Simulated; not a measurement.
# Cs3Se2O8H, r2SCAN: a self-consistent calculation at fixed positions

Program: an electronic-structure code (development build), plane waves with its own PAW datasets. The cell is strained, with displaced atoms. It was generated, and needn't be a real material.

## Input

Lengths are in Å, energies in eV and positions fractional. Keys for the starting density, mixing and convergence are left out.

```yaml
crystal:
  lattice:
    - [5.372204, 3.216574, 0.011042]
    - [5.377839, -3.22619, 0.096276]
    - [3.107487, 0.101415, -8.147754]
  atoms:
    - { symbol: Cs, position: [0.997062, 0.003589, 0.003242] }
    - { symbol: Cs, position: [0.196561, 0.194744, 0.387038] }
    - { symbol: Cs, position: [0.823677, 0.796535, 0.596602] }
    - { symbol: Se, position: [0.426907, 0.418201, 0.769162] }
    - { symbol: Se, position: [0.551556, 0.583734, 0.233315] }
    - { symbol: O, position: [0.698719, 0.267061, 0.299764] }
    - { symbol: O, position: [0.718448, 0.30957, 0.693298] }
    - { symbol: O, position: [0.308962, 0.719451, 0.687993] }
    - { symbol: O, position: [0.28134, 0.694417, 0.298066] }
    - { symbol: O, position: [0.397871, 0.411111, 0.975804] }
    - { symbol: O, position: [0.613913, 0.604353, 0.030179] }
    - { symbol: O, position: [0.284868, 0.306517, 0.726599] }
    - { symbol: O, position: [0.718176, 0.69972, 0.267436] }
    - { symbol: H, position: [0.500467, 0.503742, 0.995778] }
kpoints:
  mp_grid: { grid: [4, 4, 3], shift: [0.0, 0.0, 0.0] }
magnetization:
  spin_polarized: false
scf:
  occupations: { method: fermi_dirac, width: 0.0128 }
  lower_state_search: "off"
hamiltonian:
  pseudopotentials: { kind: paw }
  xc: r2scan
basis:
  ecutwfc: 500
```

## Result

- Free energy: -32575.6632 eV per cell, -2326.8331 eV per atom (its zero depends on the PAW datasets)
- Energy extrapolated to zero smearing: -32575.6632 eV per cell
- Valence electrons: 108
- k-points at the start of the run: 26
- Spin: not polarised

Electrons near each atom are the smooth valence density's integral over a sphere (radii in Å: Cs 1.40, Se 1.40, O 0.95, H 0.66). The spheres may overlap, only waves up to 11 Å⁻¹ are summed, and the values aren't ionic charges.

| Atom | Electrons |
|---|---|
| Cs 1 | 6.69 |
| Cs 2 | 6.69 |
| Cs 3 | 6.68 |
| Se 4 | 18.47 |
| Se 5 | 18.63 |
| O 6 | 5.68 |
| O 7 | 5.84 |
| O 8 | 5.74 |
| O 9 | 6.07 |
| O 10 | 5.84 |
| O 11 | 5.85 |
| O 12 | 5.93 |
| O 13 | 5.77 |
| H 14 | 0.86 |

Long-wave Fourier components of the smooth valence density, as its integral over the cell times exp(-iG·r), in electrons:

| h k l | d, Å | Re | Im |
|---|---|---|---|
| 0 0 1 | 8.176 | 1.98 | -1.29 |
| 0 1 0 | 5.455 | -32.8 | 0.66 |
| 1 0 0 | 5.402 | -31.8 | -1.27 |
| 1 1 1 | 5.166 | -16.9 | -1.27 |
| 1 1 0 | 5.041 | 29.5 | 1.28 |
| 1 0 1 | 5.011 | 7.76 | 0.94 |
| 0 1 1 | 4.931 | 10.2 | -1.20 |
| 0 1 -1 | 4.226 | -23.7 | 0.93 |
| 1 0 -1 | 4.130 | -21.9 | -0.33 |
| 0 0 2 | 4.088 | -32.7 | -1.39 |
| 1 1 2 | 3.907 | -18.0 | -1.87 |
| 1 1 -1 | 3.749 | 34.2 | 0.26 |
| 1 0 2 | 3.644 | 33.1 | 2.01 |
| 0 1 2 | 3.568 | 33.1 | 1.64 |

This state isn't known to be the ground state.
